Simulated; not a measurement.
# Pb3O8V2, PBE: a self-consistent calculation at fixed positions

Program: an electronic-structure code (development build), plane waves with its own PAW datasets. The cell is strained, with displaced atoms. It was generated, and needn't be a real material.

## Input

Lengths are in Å, energies in eV and positions fractional. Keys for the starting density, mixing and convergence are left out.

```yaml
crystal:
  lattice:
    - [7.75172224, 0.03838245, 0.02485892]
    - [5.4094978, 5.61577151, 0.00059338]
    - [5.40951346, 2.30174881, 5.04077646]
  atoms:
    - { symbol: Pb, position: [0.99682918, 0.99648419, 0.00556509] }
    - { symbol: O, position: [0.32988747, 0.33479987, 0.34634947] }
    - { symbol: O, position: [0.66575706, 0.66230518, 0.66490047] }
    - { symbol: O, position: [0.2842938, 0.28544842, 0.74157494] }
    - { symbol: O, position: [0.74996467, 0.28499896, 0.28573906] }
    - { symbol: O, position: [0.28775915, 0.75088267, 0.27737507] }
    - { symbol: O, position: [0.72045026, 0.7206373, 0.24879397] }
    - { symbol: O, position: [0.72257144, 0.24941622, 0.711751] }
    - { symbol: O, position: [0.24152361, 0.71972948, 0.72885236] }
    - { symbol: Pb, position: [0.20652111, 0.19977802, 0.21408627] }
    - { symbol: Pb, position: [0.78294259, 0.79543598, 0.79257838] }
    - { symbol: V, position: [0.42143346, 0.39779729, 0.40993976] }
    - { symbol: V, position: [0.58180724, 0.594989, 0.58351004] }
kpoints:
  mp_grid: { grid: [4, 4, 4], shift: [0.0, 0.0, 0.5] }
magnetization:
  spin_polarized: false
scf:
  occupations: { method: fermi_dirac, width: 0.022 }
  lower_state_search: "off"
hamiltonian:
  pseudopotentials: { kind: paw }
  xc: pbe
basis:
  ecutwfc: 420
```

## Result

- Free energy: -46086.0859 eV per cell, -3545.0835 eV per atom (its zero depends on the PAW datasets)
- Energy extrapolated to zero smearing: -46086.0859 eV per cell
- Valence electrons: 116
- k-points at the start of the run: 32
- Spin: not polarised

Electrons near each atom are the smooth valence density's integral over a sphere (radii in Å: Pb 1.40, O 0.95, V 1.40). The spheres may overlap, only waves up to 11 Å⁻¹ are summed, and the values aren't ionic charges.

| Atom | Electrons |
|---|---|
| Pb 1 | 11.61 |
| O 2 | 5.90 |
| O 3 | 5.75 |
| O 4 | 5.69 |
| O 5 | 5.69 |
| O 6 | 5.59 |
| O 7 | 5.68 |
| O 8 | 5.61 |
| O 9 | 5.65 |
| Pb 10 | 11.63 |
| Pb 11 | 11.64 |
| V 12 | 15.72 |
| V 13 | 15.13 |

Long-wave Fourier components of the smooth valence density, as its integral over the cell times exp(-iG·r), in electrons:

| h k l | d, Å | Re | Im |
|---|---|---|---|
| 1 1 1 | 6.943 | -4.84 | -0.30 |
| 0 1 0 | 5.098 | -10.5 | -0.02 |
| 1 0 0 | 5.045 | -12.5 | 0.60 |
| 0 0 1 | 5.030 | -12.8 | -0.61 |
| 1 0 1 | 4.673 | 8.70 | -0.22 |
| 0 1 1 | 4.661 | 7.42 | 1.52 |
| 1 1 0 | 4.652 | 7.58 | -0.32 |
| 1 2 1 | 3.710 | -8.26 | 0.55 |
| 2 1 1 | 3.675 | -5.54 | 0.92 |
| 1 1 2 | 3.668 | -6.32 | 0.14 |
| 2 2 2 | 3.471 | -19.8 | -0.77 |
| 1 2 2 | 3.257 | 32.3 | 0.76 |
| 2 2 1 | 3.255 | 30.9 | 2.26 |
| 2 1 2 | 3.251 | 31.5 | 1.57 |

This state isn't known to be the ground state.
